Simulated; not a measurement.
# Y2Sn4, a composed functional: a self-consistent calculation at fixed positions

Program: an electronic-structure code (development build), plane waves with its own PAW datasets. The cell is a known structure type with other elements put in, at an estimated volume. It was generated, and needn't be a real material.

## Input

Lengths are in Å, energies in eV and positions fractional. Keys for the starting density, mixing and convergence are left out.

```yaml
crystal:
  lattice:
    - [4.342052, 0.0, 0.0]
    - [2.171026, -8.537525, 0.0]
    - [0.0, 0.0, -4.301538]
  atoms:
    - { symbol: "Y", position: [0.106, 0.788, 0.75] }
    - { symbol: "Y", position: [0.894, 0.212, 0.25] }
    - { symbol: Sn, position: [0.75, 0.5, 0.75] }
    - { symbol: Sn, position: [0.25, 0.5, 0.25] }
    - { symbol: Sn, position: [0.441, 0.118, 0.75] }
    - { symbol: Sn, position: [0.559, 0.882, 0.25] }
kpoints:
  mp_grid: { grid: [4, 2, 4], shift: [0.0, 0.5, 0.5] }
magnetization:
  spin_polarized: false
scf:
  occupations: { method: fermi_dirac }
  lower_state_search: "off"
hamiltonian:
  pseudopotentials: { kind: paw }
  xc: { exchange: { rpbe: 0.14, b88: 0.86 }, correlation: lyp }
basis:
  ecutwfc: 420
```

## Result

- Free energy: -31879.1012 eV per cell, -5313.1835 eV per atom (its zero depends on the PAW datasets)
- Energy extrapolated to zero smearing: -31879.0468 eV per cell
- Valence electrons: 78
- k-points at the start of the run: 8
- Spin: not polarised

Electrons near each atom are the smooth valence density's integral over a sphere (radii in Å: Y 1.40, Sn 1.40). The spheres may overlap, only waves up to 11 Å⁻¹ are summed, and the values aren't ionic charges.

| Atom | Electrons |
|---|---|
| Y 1 | 8.89 |
| Y 2 | 8.89 |
| Sn 3 | 12.32 |
| Sn 4 | 12.32 |
| Sn 5 | 12.38 |
| Sn 6 | 12.38 |

Long-wave Fourier components of the smooth valence density, as its integral over the cell times exp(-iG·r), in electrons:

| h k l | d, Å | Re | Im |
|---|---|---|---|
| 0 1 0 | 8.537 | -2.15 | 0.00 |
| 0 2 0 | 4.269 | 9.70 | 0.00 |
| 1 0 0 | 4.208 | -7.98 | 0.00 |
| 1 1 0 | 4.208 | -8.00 | 0.00 |
| 0 1 1 | 3.841 | 0.36 | 0.00 |
| 0 1 -1 | 3.841 | -0.36 | 0.00 |
| 1 2 0 | 3.452 | -13.1 | 0.00 |
| 1 -1 0 | 3.452 | -13.1 | 0.00 |
| 0 2 1 | 3.030 | 11.7 | 0.00 |
| 0 2 -1 | 3.030 | -11.7 | 0.00 |
| 1 0 1 | 3.008 | -4.04 | 0.00 |
| 1 0 -1 | 3.008 | 4.04 | 0.00 |
| 1 1 1 | 3.008 | 4.04 | 0.00 |
| 1 1 -1 | 3.008 | -4.04 | 0.00 |

This state isn't known to be the ground state.
